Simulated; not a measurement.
# Tl2Ga2, r2SCAN: a self-consistent calculation at fixed positions

Program: an electronic-structure code (development build), plane waves with its own PAW datasets. The cell is a known structure type with other elements put in, at an estimated volume. It was generated, and needn't be a real material.

## Input

Lengths are in Å, energies in eV and positions fractional. Keys for the starting density, mixing and convergence are left out.

```yaml
crystal:
  lattice:
    - [4.84264, 0.0, 0.0]
    - [0.0, 4.84264, 0.0]
    - [0.0, 0.0, 4.144474]
  atoms:
    - { symbol: Tl, position: [0.5, 0.5, 0.0] }
    - { symbol: Ga, position: [0.0, 0.5, 0.5] }
    - { symbol: Ga, position: [0.5, 0.0, 0.5] }
    - { symbol: Tl, position: [0.0, 0.0, 0.0] }
kpoints:
  mp_grid: { grid: [4, 4, 4], shift: [0.5, 0.5, 0.0] }
magnetization:
  spin_polarized: false
scf:
  occupations: { method: fermi_dirac, width: 0.013 }
  lower_state_search: "off"
hamiltonian:
  pseudopotentials: { kind: paw }
  xc: r2scan
basis:
  ecutwfc: 500
```

## Result

- Free energy: -30497.0809 eV per cell, -7624.2702 eV per atom (its zero depends on the PAW datasets)
- Energy extrapolated to zero smearing: -30497.0798 eV per cell
- Valence electrons: 52
- k-points at the start of the run: 9
- Spin: not polarised

Electrons near each atom are the smooth valence density's integral over a sphere (radii in Å: Tl 1.40, Ga 1.40). The spheres may overlap, only waves up to 11 Å⁻¹ are summed, and the values aren't ionic charges.

| Atom | Electrons |
|---|---|
| Tl 1 | 11.30 |
| Ga 2 | 11.73 |
| Ga 3 | 11.73 |
| Tl 4 | 11.30 |

Long-wave Fourier components of the smooth valence density, as its integral over the cell times exp(-iG·r), in electrons:

| h k l | d, Å | Re | Im |
|---|---|---|---|
| 0 0 1 | 4.144 | -2.78 | 0.00 |
| 1 1 0 | 3.424 | -3.61 | 0.00 |
| 1 -1 0 | 3.424 | -3.61 | 0.00 |
| 1 1 1 | 2.640 | 28.7 | 0.00 |
| 1 1 -1 | 2.640 | 28.7 | 0.00 |
| 1 -1 1 | 2.640 | 28.7 | 0.00 |
| 1 -1 -1 | 2.640 | 28.7 | 0.00 |
| 0 2 0 | 2.421 | 26.4 | 0.00 |
| 2 0 0 | 2.421 | 26.4 | 0.00 |
| 0 2 1 | 2.091 | -6.06 | 0.00 |
| 0 2 -1 | 2.091 | -6.06 | 0.00 |
| 2 0 1 | 2.091 | -6.06 | 0.00 |
| 2 0 -1 | 2.091 | -6.06 | 0.00 |
| 0 0 2 | 2.072 | 22.4 | 0.00 |

This state isn't known to be the ground state.
